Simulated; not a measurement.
# In2Tm, a composed functional: a self-consistent calculation at fixed positions

Program: an electronic-structure code (development build), plane waves with its own PAW datasets. The cell is a known structure type with other elements put in, then strained and with its atoms displaced. It was generated, and needn't be a real material.

## Input

Lengths are in Å, energies in eV and positions fractional. Keys for the starting density, mixing and convergence are left out.

```yaml
crystal:
  lattice:
    - [4.649937, -0.13235, -0.064821]
    - [-2.439587, 4.021244, 0.03501]
    - [-0.061482, 0.002847, 4.444838]
  atoms:
    - { symbol: In, position: [0.330899, 0.664188, 0.504684] }
    - { symbol: In, position: [0.670525, 0.335787, 0.490766] }
    - { symbol: Tm, position: [0.99726, 0.005967, 0.991222] }
kpoints:
  mp_grid: { grid: [5, 5, 4], shift: [0.0, 0.0, 0.5] }
magnetization:
  spin_polarized: false
scf:
  occupations: { method: gaussian, width: 0.0828 }
  lower_state_search: standard
hamiltonian:
  pseudopotentials: { kind: paw }
  xc: { exchange: r2scan, correlation: pbe }
basis:
  ecutwfc: 500
```

## Result

- Free energy: -24143.5112 eV per cell, -8047.8371 eV per atom (its zero depends on the PAW datasets)
- Energy extrapolated to zero smearing: -24143.4706 eV per cell
- Valence electrons: 49
- k-points at the start of the run: 50
- Spin: not polarised

Electrons near each atom are the smooth valence density's integral over a sphere (radii in Å: In 1.40, Tm 1.40). The spheres may overlap, only waves up to 11 Å⁻¹ are summed, and the values aren't ionic charges.

| Atom | Electrons |
|---|---|
| In 1 | 11.66 |
| In 2 | 11.65 |
| Tm 3 | 20.73 |

Long-wave Fourier components of the smooth valence density, as its integral over the cell times exp(-iG·r), in electrons:

| h k l | d, Å | Re | Im |
|---|---|---|---|
| 0 0 1 | 4.444 | -1.01 | 0.76 |
| 1 -1 0 | 4.107 | 8.58 | 1.05 |
| 0 1 0 | 3.950 | 8.36 | -0.68 |
| 1 0 0 | 3.906 | 8.92 | 0.35 |
| 1 -1 -1 | 3.054 | 24.3 | -0.17 |
| 1 -1 1 | 2.980 | 22.6 | 1.79 |
| 1 0 -1 | 2.968 | 22.3 | -0.72 |
| 0 1 1 | 2.952 | 22.7 | 0.38 |
| 0 1 -1 | 2.952 | 23.8 | -1.56 |
| 1 0 1 | 2.901 | 23.0 | 1.19 |
| 1 -2 0 | 2.349 | 25.0 | 1.19 |
| 2 -1 0 | 2.321 | 24.7 | 0.86 |
| 1 1 0 | 2.236 | 23.8 | -0.31 |
| 0 0 2 | 2.222 | 23.7 | 1.73 |

This state isn't known to be the ground state.
